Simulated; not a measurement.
# GaGeLi2, PBE with spin-orbit coupling: a self-consistent calculation at fixed positions

Program: an electronic-structure code (development build), plane waves with its own PAW datasets. The cell is a known structure type with other elements put in, then strained and with its atoms displaced. It was generated, and needn't be a real material.

## Input

Lengths are in Å, energies in eV and positions fractional. Keys for the starting density, mixing and convergence are left out.

```yaml
crystal:
  lattice:
    - [0.000144, 3.060249, 3.060556]
    - [3.060535, -0.000128, 3.060828]
    - [3.060597, 3.060583, -0.00019]
  atoms:
    - { symbol: Ga, position: [0.00957, 0.999527, 0.001752] }
    - { symbol: Ge, position: [0.751797, 0.763366, 0.726332] }
    - { symbol: Li, position: [0.484441, 0.494767, 0.525984] }
    - { symbol: Li, position: [0.25716, 0.250994, 0.241152] }
kpoints:
  mp_grid: { grid: [5, 5, 5], shift: [0.0, 0.0, 0.0] }
magnetization:
  noncollinear: true
  spin_orbit: true
scf:
  occupations: { method: fermi_dirac }
hamiltonian:
  pseudopotentials: { kind: paw_fr }
  xc: pbe
basis:
  ecutwfc: 420
```

## Result

- Free energy: -8488.1791 eV per cell, -2122.0448 eV per atom (its zero depends on the PAW datasets)
- Energy extrapolated to zero smearing: -8488.1462 eV per cell
- Valence electrons: 33
- k-points at the start of the run: 63
- Spin: spinor wavefunctions, with every site's spin moment under 0.01 μB

Electrons near each atom are the smooth valence density's integral over a sphere (radii in Å: Ga 1.40, Ge 1.40, Li 1.40). The spheres may overlap, only waves up to 11 Å⁻¹ are summed, and the values aren't ionic charges.

| Atom | Electrons |
|---|---|
| Ga 1 | 12.12 |
| Ge 2 | 13.00 |
| Li 3 | 2.94 |
| Li 4 | 2.90 |

Long-wave Fourier components of the smooth valence density, as its integral over the cell times exp(-iG·r), in electrons:

| h k l | d, Å | Re | Im |
|---|---|---|---|
| 0 0 1 | 3.534 | 6.40 | 8.65 |
| 0 1 0 | 3.534 | 8.73 | 8.48 |
| 1 1 1 | 3.534 | 8.39 | -9.15 |
| 1 0 0 | 3.534 | 7.86 | 7.75 |
| 1 1 0 | 3.061 | -0.59 | 0.76 |
| 0 1 1 | 3.061 | -0.60 | -1.05 |
| 1 0 1 | 3.061 | -0.54 | -2.15 |
| 0 1 -1 | 2.164 | 17.9 | -1.47 |
| 1 2 1 | 2.164 | 18.1 | -0.71 |
| 1 0 -1 | 2.164 | 18.0 | -1.34 |
| 1 1 2 | 2.164 | 17.9 | 0.76 |
| 2 1 1 | 2.164 | 18.0 | -0.58 |
| 1 -1 0 | 2.164 | 18.1 | 0.14 |
| 1 2 0 | 1.846 | 3.92 | -5.82 |

This state isn't known to be the ground state.
